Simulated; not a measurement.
# TaP, PBE: a self-consistent calculation at fixed positions

Program: an electronic-structure code (development build), plane waves with its own PAW datasets. The cell is a known structure type with other elements put in, at an estimated volume. It was generated, and needn't be a real material.

## Input

Lengths are in Å, energies in eV and positions fractional. Keys for the starting density, mixing and convergence are left out.

```yaml
crystal:
  lattice:
    - [0.0, 2.525934, 2.525934]
    - [2.525934, 0.0, 2.525934]
    - [2.525934, 2.525934, 0.0]
  atoms:
    - { symbol: Ta, position: [0.0, 0.0, 0.0] }
    - { symbol: P, position: [0.5, 0.5, 0.5] }
kpoints:
  mp_grid: { grid: [6, 6, 6], shift: [0.0, 0.0, 0.0] }
magnetization:
  spin_polarized: false
scf:
  occupations: { method: fermi_dirac, width: 0.0506 }
  lower_state_search: "off"
hamiltonian:
  pseudopotentials: { kind: paw }
  xc: pbe
basis:
  ecutwfc: 420
```

## Result

- Free energy: -10688.7678 eV per cell, -5344.3839 eV per atom (its zero depends on the PAW datasets)
- Energy extrapolated to zero smearing: -10688.7580 eV per cell
- Valence electrons: 18
- k-points at the start of the run: 16
- Spin: not polarised

Electrons near each atom are the smooth valence density's integral over a sphere (radii in Å: Ta 1.40, P 1.39). The spheres may overlap, only waves up to 11 Å⁻¹ are summed, and the values aren't ionic charges.

| Atom | Electrons |
|---|---|
| Ta 1 | 11.32 |
| P 2 | 5.16 |

Long-wave Fourier components of the smooth valence density, as the integral over the cell of the density times exp(-iG·r), in electrons:

| h k l | d, Å | Re | Im |
|---|---|---|---|
| 0 0 1 | 2.917 | 4.61 | 0.00 |
| 0 1 0 | 2.917 | 4.61 | 0.00 |
| 1 0 0 | 2.917 | 4.61 | 0.00 |
| 1 1 1 | 2.917 | 4.61 | 0.00 |
| 0 1 1 | 2.526 | 6.30 | 0.00 |
| 1 0 1 | 2.526 | 6.30 | 0.00 |
| 1 1 0 | 2.526 | 6.30 | 0.00 |
| 0 1 -1 | 1.786 | 2.71 | 0.00 |
| 1 0 -1 | 1.786 | 2.71 | 0.00 |
| 1 1 2 | 1.786 | 2.71 | 0.00 |
| 1 2 1 | 1.786 | 2.71 | 0.00 |
| 1 -1 0 | 1.786 | 2.71 | 0.00 |
| 2 1 1 | 1.786 | 2.71 | 0.00 |
| 0 1 2 | 1.523 | 1.88 | 0.00 |

This state isn't known to be the ground state.
